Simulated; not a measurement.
# AsH2, r2SCAN: a self-consistent calculation at fixed positions

Program: an electronic-structure code (development build), plane waves with its own PAW datasets. The system is an isolated atom, molecule or cluster in a periodic box.

## Input

Lengths are in Å, energies in eV and positions fractional. Keys for the starting density, mixing and convergence are left out.

```yaml
crystal:
  lattice:
    - [9.608303, 0.0, 0.0]
    - [0.0, 8.104234, 0.0]
    - [0.0, 0.0, 8.462814]
  atoms:
    - { symbol: As, position: [0.505805555, 0.438366392, 0.483311693], spin: 1.0 }
    - { symbol: H, position: [0.407656591, 0.561223956, 0.428757159], spin: 0.0 }
    - { symbol: H, position: [0.592343409, 0.561633608, 0.571242841], spin: 0.0 }
kpoints:
  mp_grid: { grid: [1, 1, 1], shift: [0.0, 0.0, 0.0] }
magnetization:
  spin_polarized: true
scf:
  occupations: { method: fermi_dirac }
hamiltonian:
  pseudopotentials: { kind: paw }
  xc: r2scan
basis:
  ecutwfc: 500
```

## Result

- Free energy: -4894.9885 eV per cell, -1631.6628 eV per atom (its zero depends on the PAW datasets)
- Energy extrapolated to zero smearing: -4894.9885 eV per cell
- Valence electrons: 17
- k-points at the start of the run: 1
- Spin: collinear
- Total spin moment of the cell: about 1.0 μB

Electrons near each atom are the smooth valence density's integral over a sphere (radii in Å: As 1.40, H 0.66). The spheres may overlap, only waves up to 11 Å⁻¹ are summed, and the values aren't ionic charges. The spin moments are the program's own, from other spheres that don't overlap.

| Atom | Electrons | Spin moment, μB |
|---|---|---|
| As 1 | 14.24 | 0.05 |
| H 2 | 0.75 | -0.01 |
| H 3 | 0.71 | -0.01 |

Long-wave Fourier components of the smooth valence density, as its integral over the cell times exp(-iG·r), in electrons:

| h k l | d, Å | Re | Im |
|---|---|---|---|
| 1 0 0 | 9.608 | -15.9 | 0.53 |
| 0 0 1 | 8.463 | -15.7 | -1.48 |
| 0 1 0 | 8.104 | -14.7 | -4.63 |
| 1 0 1 | 6.351 | 14.5 | 0.92 |
| 1 0 -1 | 6.351 | 15.1 | -1.91 |
| 1 1 0 | 6.195 | 14.0 | 4.08 |
| 1 -1 0 | 6.195 | 13.6 | -4.99 |
| 0 1 1 | 5.853 | 13.1 | 5.68 |
| 0 1 -1 | 5.853 | 14.2 | 3.12 |
| 1 1 1 | 4.999 | -12.2 | -5.30 |
| 1 1 -1 | 4.999 | -13.9 | -2.48 |
| 1 -1 1 | 4.999 | -12.9 | 3.70 |
| 1 -1 -1 | 4.999 | -12.5 | 5.79 |
| 2 0 0 | 4.804 | 13.2 | -0.93 |

This state isn't known to be the ground state.
